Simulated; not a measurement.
# CuCrNa2S4, revPBE with spin-orbit coupling: a self-consistent calculation at fixed positions

Program: an electronic-structure code (development build), plane waves with its own PAW datasets. The cell is a known structure type with other elements put in, at an estimated volume. It was generated, and needn't be a real material.

## Input

Lengths are in Å, energies in eV and positions fractional. Keys for the starting density, mixing and convergence are left out.

```yaml
crystal:
  lattice:
    - [4.440384, 4.50688, 0.0]
    - [4.440384, -4.50688, 0.0]
    - [4.447177, 0.0, -4.473651]
  atoms:
    - { symbol: Cu, position: [0.0054, 0.9946, 0.5], spin: 1, spin_axis: [0.70501, 0.0, -0.7092] }
    - { symbol: Cr, position: [0.25505, 0.74495, 0.0], spin: -3, spin_axis: [0.70501, 0.0, -0.7092] }
    - { symbol: Na, position: [0.7966, 0.2034, 0.0] }
    - { symbol: Na, position: [0.5373, 0.4627, 0.5] }
    - { symbol: S, position: [0.6156, 0.8502, 0.9741] }
    - { symbol: S, position: [0.1498, 0.3844, 0.0259] }
    - { symbol: S, position: [0.3335, 0.0803, 0.5618] }
    - { symbol: S, position: [0.9197, 0.6665, 0.4382] }
kpoints:
  mp_grid: { grid: [4, 4, 4], shift: [0.0, 0.0, 0.5] }
magnetization:
  noncollinear: true
  spin_orbit: true
scf:
  occupations: { method: fermi_dirac }
hamiltonian:
  pseudopotentials: { kind: paw_fr }
  xc: revpbe
basis:
  ecutwfc: 420
```

## Result

- Free energy: -16610.2019 eV per cell, -2076.2752 eV per atom (its zero depends on the PAW datasets)
- Energy extrapolated to zero smearing: -16610.1467 eV per cell
- Valence electrons: 75
- k-points at the start of the run: 40
- Spin: spinor wavefunctions
- Total spin moment of the cell: about (-0.7, 0.0, 0.7) μB

Electrons near each atom are the smooth valence density's integral over a sphere (radii in Å: Cu 1.40, Cr 1.40, Na 1.40, S 1.32). The spheres may overlap, only waves up to 11 Å⁻¹ are summed, and the values aren't ionic charges. The spin moments are the program's own, under a smooth weight round each atom that overlaps its neighbours', so an atom can show some of a neighbour's spin and they needn't add up to the total.

| Atom | Electrons | Spin moment (x, y, z), μB |
|---|---|---|
| Cu 1 | 18.38 | 0.17, 0.00, -0.16 |
| Cr 2 | 13.41 | -1.14, 0.00, 1.14 |
| Na 3 | 8.31 | 0.00, 0.00, 0.00 |
| Na 4 | 8.45 | 0.00, 0.00, 0.00 |
| S 5 | 5.34 | 0.06, 0.00, -0.06 |
| S 6 | 5.34 | 0.06, 0.00, -0.06 |
| S 7 | 5.34 | 0.06, 0.00, -0.06 |
| S 8 | 5.34 | 0.06, 0.00, -0.06 |

Long-wave Fourier components of the smooth valence density, as its integral over the cell times exp(-iG·r), in electrons:

| h k l | d, Å | Re | Im |
|---|---|---|---|
| 0 1 1 | 5.168 | -8.65 | 8.05 |
| 1 0 1 | 5.168 | -8.65 | -8.05 |
| 0 1 0 | 5.163 | 12.3 | 5.57 |
| 1 0 0 | 5.163 | 12.3 | -5.57 |
| 1 -1 0 | 4.507 | 6.33 | 0.32 |
| 0 0 1 | 4.474 | -4.81 | 0.00 |
| 1 1 1 | 4.440 | -4.84 | 0.00 |
| 1 -1 1 | 3.175 | -35.5 | 19.5 |
| 1 -1 -1 | 3.175 | -35.5 | 19.5 |
| 0 2 1 | 3.163 | -36.7 | 2.61 |
| 2 0 1 | 3.163 | -36.7 | -2.61 |
| 1 1 2 | 3.154 | 27.4 | 0.00 |
| 1 1 0 | 3.149 | 27.4 | 0.00 |
| 1 -2 -1 | 2.713 | -12.6 | 0.48 |

This state isn't known to be the ground state.
